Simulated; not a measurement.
# Ba12Sb12Zn6, r2SCAN: a self-consistent calculation at fixed positions

Program: an electronic-structure code (development build), plane waves with its own PAW datasets. The cell is a slab in vacuum. It was generated, and needn't be a real material.

## Input

Lengths are in Å, energies in eV and positions fractional. Keys for the starting density, mixing and convergence are left out.

```yaml
crystal:
  lattice:
    - [8.749604, 0.0, 0.0]
    - [-2.834723, 6.438494, 0.0]
    - [0.0, 0.0, 35.60634778]
  atoms:
    - { symbol: Ba, position: [0.697521, 0.359379, 0.23872148] }
    - { symbol: Ba, position: [0.285257, 0.128232, 0.4222682] }
    - { symbol: Ba, position: [0.872128, 0.92317, 0.60125401] }
    - { symbol: Ba, position: [0.890895, 0.45729, 0.3976356] }
    - { symbol: Ba, position: [0.46968, 0.236025, 0.57919717] }
    - { symbol: Ba, position: [0.057212, 0.012409, 0.76127852] }
    - { symbol: Ba, position: [0.464797, 0.727313, 0.34693197] }
    - { symbol: Ba, position: [0.042276, 0.515477, 0.52802614] }
    - { symbol: Ba, position: [0.639544, 0.33455, 0.71083132] }
    - { symbol: Ba, position: [0.132872, 0.065214, 0.28868356] }
    - { symbol: Ba, position: [0.722255, 0.86329, 0.47132703] }
    - { symbol: Ba, position: [0.316063, 0.648925, 0.65059776] }
    - { symbol: Sb, position: [0.880573, 0.947846, 0.37419116] }
    - { symbol: Sb, position: [0.465397, 0.7388, 0.55576429] }
    - { symbol: Sb, position: [0.064152, 0.521022, 0.73886978] }
    - { symbol: Sb, position: [0.700512, 0.85093, 0.25804008] }
    - { symbol: Sb, position: [0.293149, 0.645337, 0.44023077] }
    - { symbol: Sb, position: [0.871293, 0.426079, 0.62210344] }
    - { symbol: Sb, position: [0.055659, 0.524194, 0.30002924] }
    - { symbol: Sb, position: [0.657512, 0.329804, 0.48101329] }
    - { symbol: Sb, position: [0.230105, 0.107729, 0.6639563] }
    - { symbol: Sb, position: [0.533889, 0.265631, 0.33135497] }
    - { symbol: Sb, position: [0.110363, 0.045941, 0.51636167] }
    - { symbol: Sb, position: [0.711127, 0.841535, 0.69833675] }
    - { symbol: Zn, position: [0.795111, 0.644807, 0.31810731] }
    - { symbol: Zn, position: [0.371425, 0.434916, 0.50013938] }
    - { symbol: Zn, position: [0.980355, 0.240576, 0.68180722] }
    - { symbol: Zn, position: [0.801642, 0.143419, 0.3189659] }
    - { symbol: Zn, position: [0.3821, 0.943247, 0.49669117] }
    - { symbol: Zn, position: [0.96628, 0.733988, 0.68120197] }
kpoints:
  mp_grid: { grid: [3, 3, 1], shift: [0.0, 0.0, 0.0] }
magnetization:
  spin_polarized: false
scf:
  occupations: { method: fermi_dirac }
  lower_state_search: "off"
hamiltonian:
  pseudopotentials: { kind: paw }
  xc: r2scan
efield:
  axis: 3
  dipole_correction: true
basis:
  ecutwfc: 500
```

## Result

- Free energy: -169545.4692 eV per cell, -5651.5156 eV per atom (its zero depends on the PAW datasets)
- Energy extrapolated to zero smearing: -169545.4404 eV per cell
- Valence electrons: 372
- k-points at the start of the run: 5
- Spin: not polarised

Electrons near each atom are the smooth valence density's integral over a sphere (radii in Å: Ba 1.40, Sb 1.40, Zn 1.40). The spheres may overlap, only waves up to 11 Å⁻¹ are summed, and the values aren't ionic charges.

| Atom | Electrons |
|---|---|
| Ba 1 | 7.32 |
| Ba 2 | 7.34 |
| Ba 3 | 7.33 |
| Ba 4 | 7.33 |
| Ba 5 | 7.32 |
| Ba 6 | 7.31 |
| Ba 7 | 7.34 |
| Ba 8 | 7.34 |
| Ba 9 | 7.33 |
| Ba 10 | 7.32 |
| Ba 11 | 7.34 |
| Ba 12 | 7.33 |
| Sb 13 | 13.22 |
| Sb 14 | 13.19 |
| Sb 15 | 13.13 |
| Sb 16 | 13.10 |
| Sb 17 | 13.19 |
| Sb 18 | 13.16 |
| Sb 19 | 13.14 |
| Sb 20 | 13.17 |
| Sb 21 | 13.18 |
| Sb 22 | 13.18 |
| Sb 23 | 13.18 |
| Sb 24 | 13.17 |
| Zn 25 | 11.18 |
| Zn 26 | 11.13 |
| Zn 27 | 11.16 |
| Zn 28 | 11.21 |
| Zn 29 | 11.16 |
| Zn 30 | 11.19 |

Long-wave Fourier components of the smooth valence density, as its integral over the cell times exp(-iG·r), in electrons:

| h k l | d, Å | Re | Im |
|---|---|---|---|
| 0 0 1 | 35.606 | -217 | -1.49 |
| 0 0 2 | 17.803 | -31.9 | 0.12 |
| 0 0 3 | 11.869 | 73.8 | 1.07 |
| 0 0 4 | 8.902 | 42.6 | 0.67 |
| 1 0 0 | 8.008 | 27.5 | 24.5 |
| 1 0 1 | 7.813 | 36.1 | 34.7 |
| 1 0 -1 | 7.813 | -26.8 | -23.2 |
| 1 0 2 | 7.303 | -63.1 | -59.4 |
| 1 0 -2 | 7.303 | -40.1 | -39.1 |
| 0 0 5 | 7.121 | -97.1 | -2.77 |
| 1 0 3 | 6.638 | 30.5 | 28.5 |
| 1 0 -3 | 6.638 | 64.6 | 61.0 |
| 1 -1 0 | 6.443 | 1.11 | 1.20 |
| 0 1 0 | 6.439 | -1.64 | 3.50 |

This state isn't known to be the ground state.
